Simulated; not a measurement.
# Gd2Zn5Ge3, PBE: a self-consistent calculation at fixed positions

Program: an electronic-structure code (development build), plane waves with its own PAW datasets. The cell is a crystal's, with a point defect. It was generated, and needn't be a real material.

## Input

Lengths are in Å, energies in eV and positions fractional. Keys for the starting density, mixing and convergence are left out.

```yaml
crystal:
  lattice:
    - [3.610757, 6.297588, 0.029286]
    - [-3.828194, 6.423126, 0.011109]
    - [0.009645, 0.012375, 3.83493]
  atoms:
    - { symbol: Gd, position: [0.320155, 0.335601, 0.989531] }
    - { symbol: Gd, position: [0.651999, 0.671466, 0.969032] }
    - { symbol: Zn, position: [0.716721, 0.285184, 0.497301] }
    - { symbol: Zn, position: [0.295741, 0.996998, 0.512157] }
    - { symbol: Zn, position: [0.009893, 0.701083, 0.485787] }
    - { symbol: Ge, position: [0.390713, 0.606198, 0.506781] }
    - { symbol: Ge, position: [0.614969, 0.997922, 0.515024] }
    - { symbol: Ge, position: [4.5e-05, 0.387575, 0.488057] }
    - { symbol: Zn, position: [0.207175, 0.796922, 0.996223] }
    - { symbol: Zn, position: [0.801505, 0.016732, 0.001509] }
kpoints:
  mp_grid: { grid: [3, 3, 5], shift: [0.0, 0.0, 0.0] }
magnetization:
  spin_polarized: false
scf:
  occupations: { method: fermi_dirac }
  lower_state_search: "off"
hamiltonian:
  pseudopotentials: { kind: paw }
  xc: pbe
basis:
  ecutwfc: 420
```

## Result

- Free energy: -48133.1012 eV per cell, -4813.3101 eV per atom (its zero depends on the PAW datasets)
- Energy extrapolated to zero smearing: -48132.2992 eV per cell
- Valence electrons: 138
- k-points at the start of the run: 23
- Spin: not polarised

Electrons near each atom are the smooth valence density's integral over a sphere (radii in Å: Gd 1.40, Zn 1.40, Ge 1.40). The spheres may overlap, only waves up to 11 Å⁻¹ are summed, and the values aren't ionic charges.

| Atom | Electrons |
|---|---|
| Gd 1 | 15.96 |
| Gd 2 | 15.96 |
| Zn 3 | 11.41 |
| Zn 4 | 11.39 |
| Zn 5 | 11.47 |
| Ge 6 | 13.39 |
| Ge 7 | 13.32 |
| Ge 8 | 13.09 |
| Zn 9 | 11.63 |
| Zn 10 | 11.53 |

Long-wave Fourier components of the smooth valence density, as its integral over the cell times exp(-iG·r), in electrons:

| h k l | d, Å | Re | Im |
|---|---|---|---|
| 0 1 0 | 6.516 | -3.13 | 9.40 |
| 1 1 0 | 6.357 | -1.44 | 8.79 |
| 1 0 0 | 6.326 | -10.4 | -1.68 |
| 0 0 1 | 3.835 | -17.2 | 3.83 |
| 1 2 0 | 3.737 | 4.78 | 19.1 |
| 1 -1 0 | 3.718 | -10.0 | 10.3 |
| 2 1 0 | 3.630 | -6.70 | -0.40 |
| 0 1 -1 | 3.307 | 3.43 | 7.14 |
| 0 1 1 | 3.303 | 0.02 | 8.54 |
| 1 1 1 | 3.293 | 3.93 | 5.97 |
| 1 0 1 | 3.290 | -5.60 | -5.55 |
| 1 1 -1 | 3.274 | 0.49 | 8.11 |
| 1 0 -1 | 3.268 | -4.65 | 3.15 |
| 0 2 0 | 3.258 | -2.50 | 3.00 |

This state isn't known to be the ground state.
